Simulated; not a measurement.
# Br6Y2, Hartree-Fock: a self-consistent calculation at fixed positions

Program: an electronic-structure code (development build), plane waves with its own PAW datasets. The cell is a known structure type with other elements put in, at an estimated volume. It was generated, and needn't be a real material.

## Input

Lengths are in Å, energies in eV and positions fractional. Keys for the starting density, mixing and convergence are left out.

```yaml
crystal:
  lattice:
    - [6.710184, 0.0, 0.0]
    - [-3.355092, 5.811197, 0.0]
    - [-3.355092, 1.937066, 6.433272]
  atoms:
    - { symbol: Br, position: [0.7321, 0.9209, 0.2391] }
    - { symbol: Br, position: [0.0791, 0.5721, 0.2391] }
    - { symbol: Br, position: [0.4279, 0.2679, 0.2391] }
    - { symbol: Br, position: [0.2679, 0.0791, 0.7609] }
    - { symbol: Br, position: [0.9209, 0.4279, 0.7609] }
    - { symbol: Br, position: [0.5721, 0.7321, 0.7609] }
    - { symbol: "Y", position: [0.3336, 0.6664, 0.0008] }
    - { symbol: "Y", position: [0.6664, 0.3336, 0.9992] }
kpoints:
  mp_grid: { grid: [2, 2, 2], shift: [0, 0, 0] }
magnetization:
  spin_polarized: false
scf:
  occupations: { method: cold, width: 0.0652 }
hamiltonian:
  pseudopotentials: { kind: paw }
  xc: hf
basis:
  ecutwfc: 420
```

## Result

The hybrid ran on the mesh above. Its free energy and density were then corrected to a 3×3×3 mesh, by adding the change that a PBE run showed between the two meshes.

- Free energy: -24090.4941 eV per cell, -3011.3118 eV per atom (its zero depends on the PAW datasets)
- Valence electrons: 64
- k-points at the start of the run: 4
- Spin: not polarised

Electrons near each atom are the smooth valence density's integral over a sphere (radii in Å: Br 1.40, Y 1.40). The spheres may overlap, only waves up to 11 Å⁻¹ are summed, and the values aren't ionic charges.

| Atom | Electrons |
|---|---|
| Br 1 | 6.28 |
| Br 2 | 6.28 |
| Br 3 | 6.28 |
| Br 4 | 6.28 |
| Br 5 | 6.28 |
| Br 6 | 6.28 |
| Y 7 | 8.80 |
| Y 8 | 8.80 |

Long-wave Fourier components of the smooth valence density, as its integral over the cell times exp(-iG·r), in electrons:

| h k l | d, Å | Re | Im |
|---|---|---|---|
| 0 0 1 | 6.433 | 19.9 | 0.00 |
| 0 1 0 | 5.564 | -9.64 | 0.00 |
| 1 0 0 | 5.564 | -9.64 | 0.00 |
| 1 -1 -1 | 5.564 | -9.64 | 0.00 |
| 0 1 1 | 4.978 | -8.56 | 0.00 |
| 1 0 -1 | 4.978 | -8.56 | 0.00 |
| 1 -1 0 | 4.978 | -8.56 | 0.00 |
| 0 1 -1 | 3.712 | -5.79 | 0.00 |
| 1 0 1 | 3.712 | -5.79 | 0.00 |
| 1 -1 -2 | 3.712 | -5.79 | 0.00 |
| 1 1 0 | 3.355 | 1.15 | 0.00 |
| 1 -2 -1 | 3.355 | 1.15 | 0.00 |
| 2 -1 -1 | 3.355 | 1.15 | 0.00 |
| 0 0 2 | 3.217 | -8.21 | 0.00 |

This state isn't known to be the ground state.
